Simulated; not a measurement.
# La2O2I2Lu2In6, r2SCAN: a self-consistent calculation at fixed positions

Program: an electronic-structure code (development build), plane waves with its own PAW datasets. The cell is a stack of two films. It was generated, and needn't be a real material.

## Input

Lengths are in Å, energies in eV and positions fractional. Keys for the starting density, mixing and convergence are left out.

```yaml
crystal:
  lattice:
    - [4.509836, 0.00265, 0.005091]
    - [-0.00265, -4.545266, 0.018179]
    - [0.022347, -0.079804, 20.018808]
  atoms:
    - { symbol: La, position: [0.905482, 0.407713, 0.150924] }
    - { symbol: La, position: [0.412119, 0.908998, 0.039459] }
    - { symbol: O, position: [0.38719, 0.443088, 0.086711] }
    - { symbol: O, position: [0.90417, 0.924221, 0.098529] }
    - { symbol: I, position: [0.909639, 0.41931, 0.350197] }
    - { symbol: I, position: [0.4219, 0.954682, 0.230416] }
    - { symbol: Lu, position: [0.405511, 0.300916, 0.619643] }
    - { symbol: Lu, position: [0.42748, 0.302096, 0.911317] }
    - { symbol: In, position: [0.95456, 0.804742, 0.61669] }
    - { symbol: In, position: [0.932561, 0.814392, 0.906622] }
    - { symbol: In, position: [0.932059, 0.329295, 0.478412] }
    - { symbol: In, position: [0.924419, 0.289888, 0.765925] }
    - { symbol: In, position: [0.431155, 0.797691, 0.476781] }
    - { symbol: In, position: [0.459686, 0.814941, 0.76469] }
kpoints:
  mp_grid: { grid: [4, 4, 1], shift: [0.5, 0.0, 0.0] }
magnetization:
  spin_polarized: false
scf:
  occupations: { method: fermi_dirac }
  lower_state_search: "off"
hamiltonian:
  pseudopotentials: { kind: paw }
  xc: r2scan
basis:
  ecutwfc: 500
```

## Result

- Free energy: -91890.9747 eV per cell, -6563.6410 eV per atom (its zero depends on the PAW datasets)
- Energy extrapolated to zero smearing: -91890.8763 eV per cell
- Valence electrons: 196
- k-points at the start of the run: 8
- Spin: not polarised

Electrons near each atom are the smooth valence density's integral over a sphere (radii in Å: La 1.40, O 0.95, I 1.40, Lu 1.40, In 1.40). The spheres may overlap, only waves up to 11 Å⁻¹ are summed, and the values aren't ionic charges.

| Atom | Electrons |
|---|---|
| La 1 | 8.05 |
| La 2 | 8.20 |
| O 3 | 5.64 |
| O 4 | 5.64 |
| I 5 | 15.15 |
| I 6 | 15.14 |
| Lu 7 | 22.66 |
| Lu 8 | 22.73 |
| In 9 | 11.45 |
| In 10 | 11.49 |
| In 11 | 11.44 |
| In 12 | 11.34 |
| In 13 | 11.33 |
| In 14 | 11.34 |

Long-wave Fourier components of the smooth valence density, as its integral over the cell times exp(-iG·r), in electrons:

| h k l | d, Å | Re | Im |
|---|---|---|---|
| 0 0 1 | 20.018 | -0.09 | 19.4 |
| 0 0 2 | 10.009 | 7.19 | -5.06 |
| 0 0 3 | 6.673 | -5.50 | 19.3 |
| 0 0 4 | 5.005 | -23.2 | 11.3 |
| 0 1 0 | 4.545 | -4.90 | -22.1 |
| 1 0 0 | 4.510 | -17.9 | -11.0 |
| 0 1 1 | 4.440 | 21.8 | 1.35 |
| 0 1 -1 | 4.425 | 2.09 | 5.88 |
| 1 0 1 | 4.402 | -4.87 | -15.7 |
| 1 0 -1 | 4.397 | -20.7 | 7.06 |
| 0 1 2 | 4.151 | -3.00 | -12.4 |
| 0 1 -2 | 4.126 | -12.2 | 8.88 |
| 1 0 2 | 4.115 | -13.7 | 3.68 |
| 1 0 -2 | 4.108 | 8.25 | -14.6 |

This state isn't known to be the ground state.
